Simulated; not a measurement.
# Se4Tl2Al2, r2SCAN0: a self-consistent calculation at fixed positions

Program: an electronic-structure code (development build), plane waves with its own PAW datasets. The cell is a known structure type with other elements put in, at an estimated volume. It was generated, and needn't be a real material.

## Input

Lengths are in Å, energies in eV and positions fractional. Keys for the starting density, mixing and convergence are left out.

```yaml
crystal:
  lattice:
    - [3.221106, 5.579114, 0.0]
    - [-3.221106, 5.579114, 0.0]
    - [-3.221106, 1.859701, 5.535569]
  atoms:
    - { symbol: Se, position: [0.5, 0.5, 0.0] }
    - { symbol: Se, position: [0.0, 0.5, 0.0] }
    - { symbol: Se, position: [0.5, 0.0, 0.0] }
    - { symbol: Se, position: [0.5, 0.0, 0.5] }
    - { symbol: Tl, position: [0.123, 0.754, 0.369] }
    - { symbol: Tl, position: [0.877, 0.246, 0.631] }
    - { symbol: Al, position: [0.381, 0.238, 0.143] }
    - { symbol: Al, position: [0.619, 0.762, 0.857] }
kpoints:
  mp_grid: { grid: [2, 3, 2], shift: [0, 0, 0] }
magnetization:
  spin_polarized: false
scf:
  occupations: { method: gaussian, width: 0.0536 }
hamiltonian:
  pseudopotentials: { kind: paw }
  xc: r2scan0
basis:
  ecutwfc: 500
```

## Result

The hybrid ran on the mesh above. Its free energy and density were then corrected to a 4×4×3 mesh, by adding the change that an r2SCAN run showed between the two meshes.

- Free energy: -45898.5593 eV per cell, -5737.3199 eV per atom (its zero depends on the PAW datasets)
- Valence electrons: 96
- k-points at the start of the run: 8
- Spin: not polarised

Electrons near each atom are the smooth valence density's integral over a sphere (radii in Å: Se 1.40, Tl 1.40, Al 1.40). The spheres may overlap, only waves up to 11 Å⁻¹ are summed, and the values aren't ionic charges.

| Atom | Electrons |
|---|---|
| Se 1 | 15.66 |
| Se 2 | 15.66 |
| Se 3 | 15.66 |
| Se 4 | 15.68 |
| Tl 5 | 11.08 |
| Tl 6 | 11.08 |
| Al 7 | 4.31 |
| Al 8 | 4.31 |

Long-wave Fourier components of the smooth valence density, as the integral over the cell of the density times exp(-iG·r), in electrons:

| h k l | d, Å | Re | Im |
|---|---|---|---|
| 0 0 1 | 5.536 | 16.7 | 0.00 |
| 0 1 1 | 5.289 | -16.1 | 0.00 |
| 1 1 0 | 5.289 | -16.1 | 0.00 |
| 1 0 0 | 5.289 | -16.1 | 0.00 |
| 1 1 1 | 4.631 | 0.63 | 0.00 |
| 1 0 -1 | 4.631 | 0.63 | 0.00 |
| 0 1 0 | 4.631 | 0.63 | 0.00 |
| 0 1 2 | 3.331 | -16.6 | 0.00 |
| 1 0 1 | 3.331 | -16.6 | 0.00 |
| 1 1 -1 | 3.331 | -16.6 | 0.00 |
| 2 1 0 | 3.221 | 16.0 | 0.00 |
| 1 2 1 | 3.221 | 16.0 | 0.00 |
| 1 -1 -1 | 3.221 | 16.0 | 0.00 |
| 1 0 -2 | 2.854 | -30.5 | 0.00 |

This state isn't known to be the ground state.
